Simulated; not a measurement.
# As2Sb2O8N, r2SCAN: a self-consistent calculation at fixed positions

Program: an electronic-structure code (development build), plane waves with its own PAW datasets. The cell is a crystal's, with a point defect. It was generated, and needn't be a real material.

## Input

Lengths are in Å, energies in eV and positions fractional. Keys for the starting density, mixing and convergence are left out.

```yaml
crystal:
  lattice:
    - [4.859638, 0.080232, -0.048748]
    - [0.115897, 6.465902, -0.246377]
    - [-0.386971, -0.19395, 5.323075]
  atoms:
    - { symbol: As, position: [0.716809, 0.251843, 0.113417] }
    - { symbol: As, position: [0.281729, 0.743438, 0.887577] }
    - { symbol: Sb, position: [0.206068, 0.244499, 0.679404] }
    - { symbol: Sb, position: [0.792187, 0.749042, 0.328279] }
    - { symbol: O, position: [0.834329, 0.250887, 0.822797] }
    - { symbol: O, position: [0.165921, 0.752134, 0.177833] }
    - { symbol: O, position: [0.366251, 0.253803, 0.039712] }
    - { symbol: O, position: [0.629932, 0.754375, 0.960167] }
    - { symbol: O, position: [0.799112, 0.065763, 0.285825] }
    - { symbol: O, position: [0.200011, 0.558794, 0.711737] }
    - { symbol: O, position: [0.198128, 0.932333, 0.71913] }
    - { symbol: O, position: [0.810238, 0.435158, 0.286582] }
    - { symbol: "N", position: [0.444797, 0.031106, 0.328959] }
kpoints:
  mp_grid: { grid: [4, 3, 4], shift: [0.0, 0.5, 0.0] }
magnetization:
  spin_polarized: false
scf:
  occupations: { method: gaussian, width: 0.0491 }
  lower_state_search: "off"
hamiltonian:
  pseudopotentials: { kind: paw }
  xc: r2scan
total_charge: 2
basis:
  ecutwfc: 500
```

## Result

- Free energy: -27662.5978 eV per cell, -2127.8921 eV per atom (its zero depends on the PAW datasets)
- Energy extrapolated to zero smearing: -27662.5933 eV per cell
- Valence electrons: 111
- k-points at the start of the run: 26
- Spin: not polarised

Electrons near each atom are the smooth valence density's integral over a sphere (radii in Å: As 1.40, Sb 1.40, O 0.95, N 1.02). The spheres may overlap, only waves up to 11 Å⁻¹ are summed, and the values aren't ionic charges.

| Atom | Electrons |
|---|---|
| As 1 | 17.80 |
| As 2 | 17.81 |
| Sb 3 | 13.06 |
| Sb 4 | 13.04 |
| O 5 | 5.81 |
| O 6 | 5.79 |
| O 7 | 5.76 |
| O 8 | 5.78 |
| O 9 | 5.89 |
| O 10 | 6.07 |
| O 11 | 5.92 |
| O 12 | 6.08 |
| N 13 | 4.23 |

Long-wave Fourier components of the smooth valence density, as its integral over the cell times exp(-iG·r), in electrons:

| h k l | d, Å | Re | Im |
|---|---|---|---|
| 0 1 0 | 6.450 | 3.94 | -0.84 |
| 0 0 1 | 5.308 | 16.9 | -3.36 |
| 1 0 0 | 4.842 | 2.44 | -1.57 |
| 0 1 -1 | 4.254 | -4.45 | 3.10 |
| 0 1 1 | 3.959 | 0.04 | -3.04 |
| 1 1 0 | 3.927 | 6.92 | -0.70 |
| 1 -1 0 | 3.820 | -14.1 | -1.50 |
| 1 0 -1 | 3.730 | -48.6 | -3.07 |
| 1 0 1 | 3.442 | 27.8 | 2.94 |
| 1 1 -1 | 3.337 | 10.6 | -2.69 |
| 0 2 0 | 3.225 | -41.1 | -1.41 |
| 1 -1 -1 | 3.131 | -4.72 | -1.84 |
| 1 -1 1 | 3.071 | -28.1 | 4.20 |
| 1 1 1 | 3.003 | 28.7 | 3.35 |

This state isn't known to be the ground state.
